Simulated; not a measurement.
# NbCl4O4K2, PBE: a self-consistent calculation at fixed positions

Program: an electronic-structure code (development build), plane waves with its own PAW datasets. The cell is a known structure type with other elements put in, then strained and with its atoms displaced. It was generated, and needn't be a real material.

## Input

Lengths are in Å, energies in eV and positions fractional. Keys for the starting density, mixing and convergence are left out.

```yaml
crystal:
  lattice:
    - [6.60948, -0.014343, -0.007894]
    - [-3.095653, 5.972763, 0.019901]
    - [-1.228763, -1.201226, 7.265544]
  atoms:
    - { symbol: Nb, position: [0.996118, 0.993496, 0.007939] }
    - { symbol: Cl, position: [0.171888, 0.396514, 0.85702] }
    - { symbol: Cl, position: [0.815974, 0.598947, 0.145457] }
    - { symbol: Cl, position: [0.23565, 0.254008, 0.336811] }
    - { symbol: Cl, position: [0.759575, 0.746741, 0.675023] }
    - { symbol: O, position: [0.277684, 0.013161, 0.004043] }
    - { symbol: O, position: [0.730889, 0.001753, 0.009155] }
    - { symbol: O, position: [0.714831, 0.198807, 0.451675] }
    - { symbol: O, position: [0.270355, 0.799261, 0.566559] }
    - { symbol: K, position: [0.43628, 0.764646, 0.25323] }
    - { symbol: K, position: [0.575565, 0.234568, 0.742858] }
kpoints:
  mp_grid: { grid: [3, 3, 3], shift: [0.0, 0.0, 0.5] }
magnetization:
  spin_polarized: false
scf:
  occupations: { method: fermi_dirac }
  lower_state_search: "off"
hamiltonian:
  pseudopotentials: { kind: paw }
  xc: pbe
basis:
  ecutwfc: 420
```

## Result

- Free energy: -14211.4289 eV per cell, -1291.9481 eV per atom (its zero depends on the PAW datasets)
- Energy extrapolated to zero smearing: -14211.0602 eV per cell
- Valence electrons: 83
- k-points at the start of the run: 14
- Spin: not polarised

Electrons near each atom are the smooth valence density's integral over a sphere (radii in Å: Nb 1.40, Cl 1.28, O 0.95, K 1.40). The spheres may overlap, only waves up to 11 Å⁻¹ are summed, and the values aren't ionic charges.

| Atom | Electrons |
|---|---|
| Nb 1 | 11.81 |
| Cl 2 | 6.06 |
| Cl 3 | 6.09 |
| Cl 4 | 6.05 |
| Cl 5 | 6.06 |
| O 6 | 5.58 |
| O 7 | 5.61 |
| O 8 | 5.15 |
| O 9 | 5.13 |
| K 10 | 7.82 |
| K 11 | 7.83 |

Long-wave Fourier components of the smooth valence density, as its integral over the cell times exp(-iG·r), in electrons:

| h k l | d, Å | Re | Im |
|---|---|---|---|
| 0 0 1 | 7.267 | 13.1 | -0.25 |
| 0 1 0 | 5.888 | 16.7 | -0.23 |
| 1 0 0 | 5.717 | -0.57 | 0.91 |
| 1 -1 0 | 5.689 | 4.19 | -0.10 |
| 1 0 -1 | 5.069 | 16.4 | 0.42 |
| 0 1 -1 | 4.984 | 6.21 | 1.09 |
| 1 -1 -1 | 4.625 | 9.15 | 1.69 |
| 1 -1 1 | 4.347 | 18.7 | -1.07 |
| 0 1 1 | 4.253 | 16.7 | -0.13 |
| 1 0 1 | 4.078 | 8.03 | 0.41 |
| 0 0 2 | 3.634 | 6.47 | -2.34 |
| 1 0 -2 | 3.428 | 5.16 | -0.06 |
| 1 1 0 | 3.372 | 2.32 | 0.44 |
| 1 1 -1 | 3.356 | 9.35 | -0.48 |

This state isn't known to be the ground state.
